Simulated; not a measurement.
# Co3TbB2, r2SCAN +U: a self-consistent calculation at fixed positions

Program: an electronic-structure code (development build), plane waves with its own PAW datasets. The cell is a known structure type with other elements put in, at an estimated volume. It was generated, and needn't be a real material.

## Input

Lengths are in Å, energies in eV and positions fractional. Keys for the starting density, mixing and convergence are left out.

```yaml
crystal:
  lattice:
    - [5.06074678, 0.0, 0.0]
    - [-2.53037339, 4.38273864, 0.0]
    - [0.0, 0.0, 3.0658886]
  atoms:
    - { symbol: Co, position: [0.5, 0.0, 0.5], spin: 3.0 }
    - { symbol: Co, position: [0.5, 0.5, 0.5], spin: -3.0 }
    - { symbol: Co, position: [0.0, 0.5, 0.5], spin: 3.0 }
    - { symbol: Tb, position: [0.0, 0.0, 0.0], spin: -6.0 }
    - { symbol: B, position: [0.3333, 0.6667, 0.0] }
    - { symbol: B, position: [0.6666, 0.3333, 0.0] }
kpoints:
  mp_grid: { grid: [4, 4, 6], shift: [0.0, 0.0, 0.0] }
magnetization:
  spin_polarized: true
scf:
  occupations: { method: fermi_dirac }
hamiltonian:
  pseudopotentials: { kind: paw }
  xc: r2scan
  hubbard:
    projectors: all-electron-ortho-atomic
    sites:
      - { species: Co, l: d, u_eff: 1.1 }
      - { species: Tb, l: f, u_eff: 2.3 }
basis:
  ecutwfc: 500
```

## Result

- Free energy: -25664.4671 eV per cell, -4277.4112 eV per atom (its zero depends on the PAW datasets)
- Energy extrapolated to zero smearing: -25664.4342 eV per cell
- Valence electrons: 76
- k-points at the start of the run: 52 (the crystal's symmetry wasn't imposed)
- Spin: collinear
- Total spin moment of the cell: about -5.1 μB

Electrons near each atom are the smooth valence density's integral over a sphere (radii in Å: Co 1.39, Tb 1.40, B 1.15). The spheres may overlap, only waves up to 11 Å⁻¹ are summed, and the values aren't ionic charges. The spin moments are the program's own, from other spheres that don't overlap.

| Atom | Electrons | Spin moment, μB |
|---|---|---|
| Co 1 | 17.23 | 1.17 |
| Co 2 | 17.24 | -1.03 |
| Co 3 | 17.23 | 1.17 |
| Tb 4 | 16.78 | -6.14 |
| B 5 | 2.92 | -0.01 |
| B 6 | 2.92 | -0.01 |

Long-wave Fourier components of the smooth valence density, as its integral over the cell times exp(-iG·r), in electrons:

| h k l | d, Å | Re | Im |
|---|---|---|---|
| 0 1 0 | 4.383 | -2.16 | 0.00 |
| 1 0 0 | 4.383 | -2.16 | 0.00 |
| 1 -1 0 | 4.383 | -2.15 | 0.00 |
| 0 0 1 | 3.066 | -23.7 | 0.00 |
| 1 1 0 | 2.530 | 0.33 | 0.00 |
| 1 -2 0 | 2.530 | 0.30 | 0.00 |
| 2 -1 0 | 2.530 | 0.30 | 0.00 |
| 0 1 1 | 2.512 | 20.2 | 0.00 |
| 0 1 -1 | 2.512 | 20.2 | 0.00 |
| 1 0 1 | 2.512 | 20.2 | 0.00 |
| 1 0 -1 | 2.512 | 20.2 | 0.00 |
| 1 -1 1 | 2.512 | 20.2 | 0.00 |
| 1 -1 -1 | 2.512 | 20.2 | 0.00 |
| 0 2 0 | 2.191 | 38.6 | 0.00 |

This state isn't known to be the ground state. An open f shell has many self-consistent states, and a run often ends in a higher one.
